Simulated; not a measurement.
# Ge2Au2Mg2As, PBE: a self-consistent calculation at fixed positions

Program: an electronic-structure code (development build), plane waves with its own PAW datasets. The cell is a crystal's, with a point defect. It was generated, and needn't be a real material.

## Input

Lengths are in Å, energies in eV and positions fractional. Keys for the starting density, mixing and convergence are left out.

```yaml
crystal:
  lattice:
    - [-3.325608, 0.016401, 3.28076]
    - [3.23213, 0.024417, 3.187282]
    - [0.008017, 6.399829, 0.040818]
  atoms:
    - { symbol: Ge, position: [0.986817, 0.032385, 0.041377] }
    - { symbol: Ge, position: [0.495942, 0.480533, 0.47731] }
    - { symbol: Au, position: [0.001915, 0.49749, 0.255383] }
    - { symbol: Au, position: [0.447284, 0.015312, 0.748471] }
    - { symbol: Mg, position: [0.962301, 0.000154, 0.508827] }
    - { symbol: Mg, position: [0.488383, 0.479042, 0.975807] }
    - { symbol: As, position: [0.42803, 0.050753, 0.270198] }
kpoints:
  mp_grid: { grid: [4, 4, 3], shift: [0.5, 0.0, 0.0] }
magnetization:
  spin_polarized: false
scf:
  occupations: { method: fermi_dirac }
  lower_state_search: "off"
hamiltonian:
  pseudopotentials: { kind: paw }
  xc: pbe
basis:
  ecutwfc: 420
```

## Result

- Free energy: -43592.2444 eV per cell, -6227.4635 eV per atom (its zero depends on the PAW datasets)
- Energy extrapolated to zero smearing: -43592.1891 eV per cell
- Valence electrons: 101
- k-points at the start of the run: 24
- Spin: not polarised

Electrons near each atom are the smooth valence density's integral over a sphere (radii in Å: Ge 1.40, Au 1.40, Mg 1.40, As 1.40). The spheres may overlap, only waves up to 11 Å⁻¹ are summed, and the values aren't ionic charges.

| Atom | Electrons |
|---|---|
| Ge 1 | 12.90 |
| Ge 2 | 12.96 |
| Au 3 | 18.02 |
| Au 4 | 17.91 |
| Mg 5 | 9.00 |
| Mg 6 | 8.97 |
| As 7 | 14.22 |

Long-wave Fourier components of the smooth valence density, as its integral over the cell times exp(-iG·r), in electrons:

| h k l | d, Å | Re | Im |
|---|---|---|---|
| 0 0 1 | 6.399 | -2.83 | -16.6 |
| 1 0 0 | 4.671 | -10.6 | -8.61 |
| 0 1 0 | 4.539 | 11.6 | -10.4 |
| 1 0 1 | 3.786 | 6.52 | -19.4 |
| 1 0 -1 | 3.760 | 7.31 | 18.2 |
| 0 1 1 | 3.721 | 1.49 | 13.4 |
| 0 1 -1 | 3.683 | 7.46 | -16.0 |
| 1 -1 0 | 3.278 | 2.54 | -9.16 |
| 1 1 0 | 3.233 | -0.89 | -0.86 |
| 0 0 2 | 3.200 | -2.43 | 2.50 |
| 1 -1 -1 | 2.921 | 2.19 | -3.43 |
| 1 -1 1 | 2.914 | -0.36 | 8.10 |
| 1 1 1 | 2.900 | 2.37 | 5.21 |
| 1 1 -1 | 2.871 | 0.60 | -9.98 |

This state isn't known to be the ground state.
